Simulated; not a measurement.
# Lu2O6B2, a composed functional: a self-consistent calculation at fixed positions

Program: an electronic-structure code (development build), plane waves with its own PAW datasets. The cell is a known structure type with other elements put in, at an estimated volume, with no exact symmetry. It was generated, and needn't be a real material.

## Input

Lengths are in Å, energies in eV and positions fractional. Keys for the starting density, mixing and convergence are left out.

```yaml
crystal:
  lattice:
    - [2.38815786, 4.10255731, 0.09418293]
    - [-2.50666676, 4.17097762, 0.00383076]
    - [-2.36782907, 1.47534446, 5.24272491]
  atoms:
    - { symbol: Lu, position: [0.009757, 0.003517, 0.993329] }
    - { symbol: Lu, position: [0.489312, 0.996331, 0.499883] }
    - { symbol: O, position: [0.989649, 0.771102, 0.747746] }
    - { symbol: O, position: [0.240474, 0.220377, 0.754194] }
    - { symbol: O, position: [0.520153, 0.499093, 0.752511] }
    - { symbol: O, position: [0.016776, 0.230274, 0.252317] }
    - { symbol: O, position: [0.758883, 0.754905, 0.261788] }
    - { symbol: O, position: [0.485793, 0.490546, 0.241993] }
    - { symbol: B, position: [0.258606, 0.500906, 0.73404] }
    - { symbol: B, position: [0.733789, 0.511779, 0.244321] }
kpoints:
  mp_grid: { grid: [5, 5, 4], shift: [0.5, 0.0, 0.5] }
magnetization:
  spin_polarized: false
scf:
  occupations: { method: fermi_dirac }
  lower_state_search: "off"
hamiltonian:
  pseudopotentials: { kind: paw }
  xc: { exchange: r2scan, correlation: pbesol }
basis:
  ecutwfc: 500
```

## Result

- Free energy: -33261.5096 eV per cell, -3326.1510 eV per atom (its zero depends on the PAW datasets)
- Energy extrapolated to zero smearing: -33261.5096 eV per cell
- Valence electrons: 92
- k-points at the start of the run: 50
- Spin: not polarised

Electrons near each atom are the smooth valence density's integral over a sphere (radii in Å: Lu 1.40, O 0.95, B 1.15). The spheres may overlap, only waves up to 11 Å⁻¹ are summed, and the values aren't ionic charges.

| Atom | Electrons |
|---|---|
| Lu 1 | 23.11 |
| Lu 2 | 23.04 |
| O 3 | 5.99 |
| O 4 | 6.05 |
| O 5 | 6.11 |
| O 6 | 6.00 |
| O 7 | 6.07 |
| O 8 | 6.12 |
| B 9 | 6.16 |
| B 10 | 6.56 |

Long-wave Fourier components of the smooth valence density, as the integral over the cell of the density times exp(-iG·r), in electrons:

| h k l | d, Å | Re | Im |
|---|---|---|---|
| 0 0 1 | 5.268 | -0.20 | 0.85 |
| 0 1 1 | 4.096 | -0.48 | 0.24 |
| 1 0 0 | 4.065 | 0.44 | -2.54 |
| 1 1 0 | 3.976 | 0.68 | -4.11 |
| 0 1 0 | 3.785 | 27.5 | -0.12 |
| 1 1 1 | 3.701 | 28.4 | 1.19 |
| 1 0 -1 | 3.614 | 26.1 | -1.17 |
| 1 0 1 | 2.929 | 43.0 | 0.57 |
| 0 1 2 | 2.869 | 42.3 | 2.24 |
| 1 1 -1 | 2.822 | 41.7 | -1.11 |
| 0 0 2 | 2.634 | 4.66 | 1.64 |
| 0 1 -1 | 2.564 | -0.08 | -2.44 |
| 1 1 2 | 2.541 | -0.07 | -1.95 |
| 1 0 -2 | 2.464 | 0.06 | -3.50 |

This state isn't known to be the ground state.
